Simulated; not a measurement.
# Zr2W4, a composed functional: a self-consistent calculation at fixed positions

Program: an electronic-structure code (development build), plane waves with its own PAW datasets. The cell is strained, with displaced atoms. It was generated, and needn't be a real material.

## Input

Lengths are in Å, energies in eV and positions fractional. Keys for the starting density, mixing and convergence are left out.

```yaml
crystal:
  lattice:
    - [0.040633, 3.751649, 3.758143]
    - [3.733426, 0.050713, 3.748063]
    - [3.778682, 3.786825, 0.005457]
  atoms:
    - { symbol: Zr, position: [0.030113, 0.005801, 0.987331] }
    - { symbol: Zr, position: [0.248937, 0.250564, 0.21889] }
    - { symbol: W, position: [0.606447, 0.63194, 0.623016] }
    - { symbol: W, position: [0.128029, 0.621315, 0.632273] }
    - { symbol: W, position: [0.589554, 0.630665, 0.14545] }
    - { symbol: W, position: [0.63712, 0.110763, 0.630124] }
kpoints:
  mp_grid: { grid: [4, 4, 4], shift: [0.0, 0.5, 0.0] }
magnetization:
  spin_polarized: false
scf:
  occupations: { method: fermi_dirac }
  lower_state_search: "off"
hamiltonian:
  pseudopotentials: { kind: paw }
  xc: { exchange: { b88: 0.39, rpbe: 0.61 }, correlation: pbe }
basis:
  ecutwfc: 420
```

## Result

- Free energy: -50014.9474 eV per cell, -8335.8246 eV per atom (its zero depends on the PAW datasets)
- Energy extrapolated to zero smearing: -50014.8979 eV per cell
- Valence electrons: 80
- k-points at the start of the run: 32
- Spin: not polarised

Electrons near each atom are the smooth valence density's integral over a sphere (radii in Å: Zr 1.40, W 1.40). The spheres may overlap, only waves up to 11 Å⁻¹ are summed, and the values aren't ionic charges.

| Atom | Electrons |
|---|---|
| Zr 1 | 10.13 |
| Zr 2 | 10.13 |
| W 3 | 12.81 |
| W 4 | 12.91 |
| W 5 | 12.86 |
| W 6 | 12.86 |

Long-wave Fourier components of the smooth valence density, as its integral over the cell times exp(-iG·r), in electrons:

| h k l | d, Å | Re | Im |
|---|---|---|---|
| 1 1 1 | 4.360 | -8.40 | -6.78 |
| 0 0 1 | 4.351 | -4.90 | 6.44 |
| 1 0 0 | 4.297 | -7.83 | 2.13 |
| 0 1 0 | 4.281 | -4.95 | 6.70 |
| 1 1 0 | 3.750 | 2.04 | -1.50 |
| 1 0 1 | 3.743 | 0.03 | -2.23 |
| 0 1 1 | 3.735 | 0.62 | -1.24 |
| 1 1 2 | 2.675 | 9.86 | 0.58 |
| 2 1 1 | 2.655 | 9.59 | -0.36 |
| 1 0 -1 | 2.648 | 10.1 | -4.22 |
| 1 2 1 | 2.645 | 9.90 | -0.66 |
| 0 1 -1 | 2.644 | 9.97 | -2.88 |
| 1 -1 0 | 2.614 | 9.61 | 3.16 |
| 2 1 2 | 2.274 | 13.6 | -10.2 |

This state isn't known to be the ground state.
